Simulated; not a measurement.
# Ru2, revPBE: a self-consistent calculation at fixed positions

Program: an electronic-structure code (development build), plane waves with its own PAW datasets. The cell is a known structure type with other elements put in, at an estimated volume. It was generated, and needn't be a real material.

## Input

Lengths are in Å, energies in eV and positions fractional. Keys for the starting density, mixing and convergence are left out.

```yaml
crystal:
  lattice:
    - [1.952273, 3.904546, 1.952273]
    - [1.952273, 0.0, 1.952273]
    - [-1.952273, 0.0, 1.952273]
  atoms:
    - { symbol: Ru, position: [0.0, 0.0, 0.0] }
    - { symbol: Ru, position: [0.5, 0.0, 0.5] }
kpoints:
  mp_grid: { grid: [5, 8, 6], shift: [0.0, 0.0, 0.5] }
magnetization:
  spin_polarized: false
scf:
  occupations: { method: fermi_dirac, width: 0.1188 }
hamiltonian:
  pseudopotentials: { kind: paw }
  xc: revpbe
basis:
  ecutwfc: 420
```

## Result

- Free energy: -11767.5194 eV per cell, -5883.7597 eV per atom (its zero depends on the PAW datasets)
- Energy extrapolated to zero smearing: -11767.4644 eV per cell
- Valence electrons: 32
- k-points at the start of the run: 63
- Spin: not polarised

Electrons near each atom are the smooth valence density's integral over a sphere (radii in Å: Ru 1.40). The spheres may overlap, only waves up to 11 Å⁻¹ are summed, and the values aren't ionic charges.

| Atom | Electrons |
|---|---|
| Ru 1 | 15.15 |
| Ru 2 | 15.15 |

Long-wave Fourier components of the smooth valence density, as its integral over the cell times exp(-iG·r), in electrons:

| h k l | d, Å | Re | Im |
|---|---|---|---|
| 0 1 0 | 2.254 | 13.8 | 0.00 |
| 1 0 1 | 2.254 | 13.8 | 0.00 |
| 1 0 -1 | 2.254 | 13.8 | 0.00 |
| 2 1 0 | 2.254 | 13.8 | 0.00 |
| 1 1 1 | 1.952 | 11.0 | 0.00 |
| 2 0 0 | 1.952 | 11.0 | 0.00 |
| 1 1 -1 | 1.952 | 11.0 | 0.00 |
| 0 0 2 | 1.381 | 4.89 | 0.00 |
| 1 -1 1 | 1.381 | 4.88 | 0.00 |
| 1 -1 -1 | 1.381 | 4.88 | 0.00 |
| 3 1 1 | 1.381 | 4.88 | 0.00 |
| 3 1 -1 | 1.381 | 4.88 | 0.00 |
| 2 2 0 | 1.381 | 4.88 | 0.00 |
| 0 1 2 | 1.177 | 2.56 | 0.00 |

This state isn't known to be the ground state.
